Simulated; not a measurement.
# CsCuF4, PBE0: a self-consistent calculation at fixed positions

Program: an electronic-structure code (development build), plane waves with its own PAW datasets. The cell is a known structure type with other elements put in, at an estimated volume. It was generated, and needn't be a real material.

## Input

Lengths are in Å, energies in eV and positions fractional. Keys for the starting density, mixing and convergence are left out.

```yaml
crystal:
  lattice:
    - [3.64640283, 0.0, 0.0]
    - [0.0, 3.64640283, 0.0]
    - [0.0, 0.0, 6.28507665]
  atoms:
    - { symbol: Cs, position: [0.5, 0.5, 0.5], spin: 0.0 }
    - { symbol: Cu, position: [0.0, 0.0, 0.0], spin: 1.0 }
    - { symbol: F, position: [0.5, 0.0, 0.0], spin: 0.0 }
    - { symbol: F, position: [0.0, 0.5, 0.0], spin: 0.0 }
    - { symbol: F, position: [0.0, 0.0, 0.277], spin: 0.0 }
    - { symbol: F, position: [0.0, 0.0, 0.723], spin: 0.0 }
kpoints:
  mp_grid: { grid: [5, 5, 3], shift: [0, 0, 0] }
magnetization:
  spin_polarized: true
scf:
  occupations: { method: methfessel_paxton, width: 0.0713 }
hamiltonian:
  pseudopotentials: { kind: paw }
  xc: pbe0
basis:
  ecutwfc: 420
```

## Result

- Free energy: -15531.1066 eV per cell, -2588.5178 eV per atom (its zero depends on the PAW datasets)
- Energy extrapolated to zero smearing: -15531.1065 eV per cell
- Valence electrons: 56
- k-points at the start of the run: 12
- Spin: collinear
- Total spin moment of the cell: about 0.3 μB

Electrons near each atom are the smooth valence density's integral over a sphere (radii in Å: Cs 1.40, Cu 1.40, F 0.96). The spheres may overlap, only waves up to 11 Å⁻¹ are summed, and the values aren't ionic charges. The spin moments are the program's own, from other spheres that don't overlap.

| Atom | Electrons | Spin moment, μB |
|---|---|---|
| Cs 1 | 6.71 | 0.00 |
| Cu 2 | 20.88 | 0.30 |
| F 3 | 6.79 | -0.05 |
| F 4 | 6.79 | -0.05 |
| F 5 | 6.79 | 0.05 |
| F 6 | 6.79 | 0.05 |

Long-wave Fourier components of the smooth valence density, as its integral over the cell times exp(-iG·r), in electrons:

| h k l | d, Å | Re | Im |
|---|---|---|---|
| 0 0 1 | 6.285 | 21.8 | 0.00 |
| 0 1 0 | 3.646 | 23.2 | 0.00 |
| 1 0 0 | 3.646 | 23.2 | 0.00 |
| 0 1 1 | 3.154 | 15.9 | 0.00 |
| 0 1 -1 | 3.154 | 15.9 | 0.00 |
| 1 0 1 | 3.154 | 15.9 | 0.00 |
| 1 0 -1 | 3.154 | 15.9 | 0.00 |
| 0 0 2 | 3.143 | 18.3 | 0.00 |
| 1 1 0 | 2.578 | 15.3 | 0.00 |
| 1 -1 0 | 2.578 | 15.3 | 0.00 |
| 1 1 1 | 2.385 | 0.06 | 0.00 |
| 1 1 -1 | 2.385 | 0.06 | 0.00 |
| 1 -1 1 | 2.385 | 0.06 | 0.00 |
| 1 -1 -1 | 2.385 | 0.06 | 0.00 |

A later search on this cell and these settings reached a state 86 meV per atom lower, so the state above isn't the ground state.
